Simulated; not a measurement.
# Ir4Y2Si4, PBE: a self-consistent calculation at fixed positions

Program: an electronic-structure code (development build), plane waves with its own PAW datasets. The cell is strained, with displaced atoms. It was generated, and needn't be a real material.

## Input

Lengths are in Å, energies in eV and positions fractional. Keys for the starting density, mixing and convergence are left out.

```yaml
crystal:
  lattice:
    - [4.004969, 0.036313, -0.007427]
    - [0.036313, 4.268166, 0.027436]
    - [-0.017729, 0.065491, 9.730658]
  atoms:
    - { symbol: Ir, position: [0.691927, 0.298352, 0.986222] }
    - { symbol: Ir, position: [0.248967, 0.733418, 0.992191] }
    - { symbol: Ir, position: [0.270745, 0.276928, 0.607188] }
    - { symbol: Ir, position: [0.778124, 0.708039, 0.354734] }
    - { symbol: "Y", position: [0.241709, 0.310983, 0.285503] }
    - { symbol: "Y", position: [0.767476, 0.793729, 0.731412] }
    - { symbol: Si, position: [0.697269, 0.195435, 0.498955] }
    - { symbol: Si, position: [0.26707, 0.787596, 0.466336] }
    - { symbol: Si, position: [0.244487, 0.25852, 0.912449] }
    - { symbol: Si, position: [0.793841, 0.758352, 0.14601] }
kpoints:
  mp_grid: { grid: [5, 4, 2], shift: [0.5, 0.0, 0.0] }
magnetization:
  spin_polarized: false
scf:
  occupations: { method: fermi_dirac }
  lower_state_search: "off"
hamiltonian:
  pseudopotentials: { kind: paw }
  xc: pbe
basis:
  ecutwfc: 420
```

## Result

- Free energy: -57985.2749 eV per cell, -5798.5275 eV per atom (its zero depends on the PAW datasets)
- Energy extrapolated to zero smearing: -57985.2097 eV per cell
- Valence electrons: 106
- k-points at the start of the run: 22
- Spin: not polarised

Electrons near each atom are the smooth valence density's integral over a sphere (radii in Å: Ir 1.40, Y 1.40, Si 1.40). The spheres may overlap, only waves up to 11 Å⁻¹ are summed, and the values aren't ionic charges.

| Atom | Electrons |
|---|---|
| Ir 1 | 16.55 |
| Ir 2 | 16.39 |
| Ir 3 | 16.40 |
| Ir 4 | 16.79 |
| Y 5 | 9.18 |
| Y 6 | 8.83 |
| Si 7 | 4.47 |
| Si 8 | 4.15 |
| Si 9 | 5.29 |
| Si 10 | 4.35 |

Long-wave Fourier components of the smooth valence density, as its integral over the cell times exp(-iG·r), in electrons:

| h k l | d, Å | Re | Im |
|---|---|---|---|
| 0 0 1 | 9.730 | 4.41 | -2.09 |
| 0 0 2 | 4.865 | 17.0 | 6.16 |
| 0 1 0 | 4.267 | -10.4 | 0.46 |
| 1 0 0 | 4.005 | -3.00 | -1.21 |
| 0 1 1 | 3.927 | 5.56 | 7.98 |
| 0 1 -1 | 3.889 | -9.78 | -2.11 |
| 1 0 -1 | 3.708 | -8.67 | 4.52 |
| 1 0 1 | 3.698 | 2.10 | -1.42 |
| 0 0 3 | 3.243 | 37.4 | 9.17 |
| 0 1 2 | 3.229 | -16.9 | -9.06 |
| 0 1 -2 | 3.187 | 11.1 | -3.09 |
| 1 0 -2 | 3.098 | 8.39 | -9.00 |
| 1 0 2 | 3.086 | -19.9 | -4.68 |
| 1 1 0 | 2.946 | -9.37 | 8.22 |

This state isn't known to be the ground state.
